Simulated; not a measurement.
# Yb4Cd2Ga4, r2SCAN: a self-consistent calculation at fixed positions

Program: an electronic-structure code (development build), plane waves with its own PAW datasets. The cell is a known structure type with other elements put in, at an estimated volume. It was generated, and needn't be a real material.

## Input

Lengths are in Å, energies in eV and positions fractional. Keys for the starting density, mixing and convergence are left out.

```yaml
crystal:
  lattice:
    - [4.323509, 0.0, 0.0]
    - [2.161755, -8.152919, 0.0]
    - [0.0, 0.0, -6.719675]
  atoms:
    - { symbol: Yb, position: [0.30247, 0.39506, 0.47018] }
    - { symbol: Yb, position: [0.69753, 0.60494, 0.97018] }
    - { symbol: Yb, position: [0.47879, 0.04242, 0.77876] }
    - { symbol: Yb, position: [0.52121, 0.95758, 0.27876] }
    - { symbol: Cd, position: [0.09896, 0.80208, 0.60448] }
    - { symbol: Cd, position: [0.90104, 0.19792, 0.10448] }
    - { symbol: Ga, position: [0.06721, 0.86558, 0.0] }
    - { symbol: Ga, position: [0.93279, 0.13442, 0.5] }
    - { symbol: Ga, position: [0.32152, 0.35696, 0.98907] }
    - { symbol: Ga, position: [0.67848, 0.64304, 0.48907] }
kpoints:
  mp_grid: { grid: [4, 3, 3], shift: [0.0, 0.0, 0.0] }
magnetization:
  spin_polarized: false
scf:
  occupations: { method: fermi_dirac, width: 0.0588 }
  lower_state_search: standard
hamiltonian:
  pseudopotentials: { kind: paw }
  xc: r2scan
basis:
  ecutwfc: 500
```

## Result

- Free energy: -86923.9587 eV per cell, -8692.3959 eV per atom (its zero depends on the PAW datasets)
- Energy extrapolated to zero smearing: -86923.8836 eV per cell
- Valence electrons: 188
- k-points at the start of the run: 14
- Spin: not polarised

Electrons near each atom are the smooth valence density's integral over a sphere (radii in Å: Yb 1.40, Cd 1.40, Ga 1.40). The spheres may overlap, only waves up to 11 Å⁻¹ are summed, and the values aren't ionic charges.

| Atom | Electrons |
|---|---|
| Yb 1 | 21.96 |
| Yb 2 | 21.96 |
| Yb 3 | 22.07 |
| Yb 4 | 22.07 |
| Cd 5 | 18.95 |
| Cd 6 | 18.95 |
| Ga 7 | 12.14 |
| Ga 8 | 12.14 |
| Ga 9 | 12.07 |
| Ga 10 | 12.07 |

Long-wave Fourier components of the smooth valence density, as its integral over the cell times exp(-iG·r), in electrons:

| h k l | d, Å | Re | Im |
|---|---|---|---|
| 0 1 0 | 8.153 | 21.0 | 0.00 |
| 0 1 1 | 5.185 | -12.7 | -3.73 |
| 0 1 -1 | 5.185 | 12.7 | -3.73 |
| 1 1 0 | 4.179 | -14.4 | 0.00 |
| 1 0 0 | 4.179 | -14.4 | 0.00 |
| 0 2 0 | 4.077 | 9.87 | 0.00 |
| 1 0 1 | 3.549 | 10.2 | 20.3 |
| 1 0 -1 | 3.549 | -10.2 | 20.3 |
| 1 1 1 | 3.549 | -10.2 | -20.3 |
| 1 1 -1 | 3.549 | 10.2 | -20.3 |
| 0 2 1 | 3.485 | 11.9 | -12.5 |
| 0 2 -1 | 3.485 | -11.9 | -12.5 |
| 1 2 0 | 3.384 | 13.1 | 0.00 |
| 1 -1 0 | 3.384 | 13.1 | 0.00 |

This state isn't known to be the ground state.
